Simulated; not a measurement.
# DyRh3B, PBE +U: a self-consistent calculation at fixed positions

Program: an electronic-structure code (development build), plane waves with its own PAW datasets. The cell is a known structure type with other elements put in, at an estimated volume. It was generated, and needn't be a real material.

## Input

Lengths are in Å, energies in eV and positions fractional. Keys for the starting density, mixing and convergence are left out.

```yaml
crystal:
  lattice:
    - [4.21243596, 0.0, 0.0]
    - [0.0, 4.21243596, 0.0]
    - [0.0, 0.0, 4.21243596]
  atoms:
    - { symbol: Dy, position: [0.0, 0.0, 0.0], spin: 5.0 }
    - { symbol: Rh, position: [0.0, 0.5, 0.5], spin: 1.0 }
    - { symbol: Rh, position: [0.5, 0.0, 0.5], spin: 1.0 }
    - { symbol: Rh, position: [0.5, 0.5, 0.0], spin: 1.0 }
    - { symbol: B, position: [0.5, 0.5, 0.5] }
kpoints:
  mp_grid: { grid: [4, 4, 4], shift: [0.5, 0.5, 0.5] }
magnetization:
  spin_polarized: true
scf:
  occupations: { method: fermi_dirac }
hamiltonian:
  pseudopotentials: { kind: paw }
  xc: pbe
  hubbard:
    projectors: all-electron-ortho-atomic
    sites:
      - { species: Dy, l: f, u_eff: 2.37 }
      - { species: Rh, l: d, u_eff: 0.99 }
basis:
  ecutwfc: 420
```

## Result

- Free energy: -29971.2353 eV per cell, -5994.2471 eV per atom (its zero depends on the PAW datasets)
- Energy extrapolated to zero smearing: -29971.1870 eV per cell
- Valence electrons: 74
- k-points at the start of the run: 32 (the crystal's symmetry wasn't imposed)
- Spin: collinear
- Total spin moment of the cell: about 5.0 μB

Electrons near each atom are the smooth valence density's integral over a sphere (radii in Å: Dy 1.40, Rh 1.40, B 1.15). The spheres may overlap, only waves up to 11 Å⁻¹ are summed, and the values aren't ionic charges. The spin moments are the program's own, from other spheres that don't overlap.

| Atom | Electrons | Spin moment, μB |
|---|---|---|
| Dy 1 | 17.83 | 4.98 |
| Rh 2 | 16.44 | -0.02 |
| Rh 3 | 16.45 | -0.02 |
| Rh 4 | 16.44 | -0.02 |
| B 5 | 3.34 | 0.00 |

Long-wave Fourier components of the smooth valence density, as its integral over the cell times exp(-iG·r), in electrons:

| h k l | d, Å | Re | Im |
|---|---|---|---|
| 0 0 1 | 4.212 | -0.03 | 0.00 |
| 0 1 0 | 4.212 | -0.03 | 0.00 |
| 1 0 0 | 4.212 | -0.03 | 0.00 |
| 0 1 1 | 2.979 | 3.06 | 0.00 |
| 0 1 -1 | 2.979 | 3.06 | 0.00 |
| 1 0 1 | 2.979 | 3.08 | 0.00 |
| 1 0 -1 | 2.979 | 3.06 | 0.00 |
| 1 1 0 | 2.979 | 3.06 | 0.00 |
| 1 -1 0 | 2.979 | 3.06 | 0.00 |
| 1 1 1 | 2.432 | 35.6 | 0.00 |
| 1 1 -1 | 2.432 | 35.6 | 0.00 |
| 1 -1 1 | 2.432 | 35.6 | 0.00 |
| 1 -1 -1 | 2.432 | 35.6 | 0.00 |
| 0 0 2 | 2.106 | 31.2 | 0.00 |

This state isn't known to be the ground state. An open f shell has many self-consistent states, and a run often ends in a higher one.
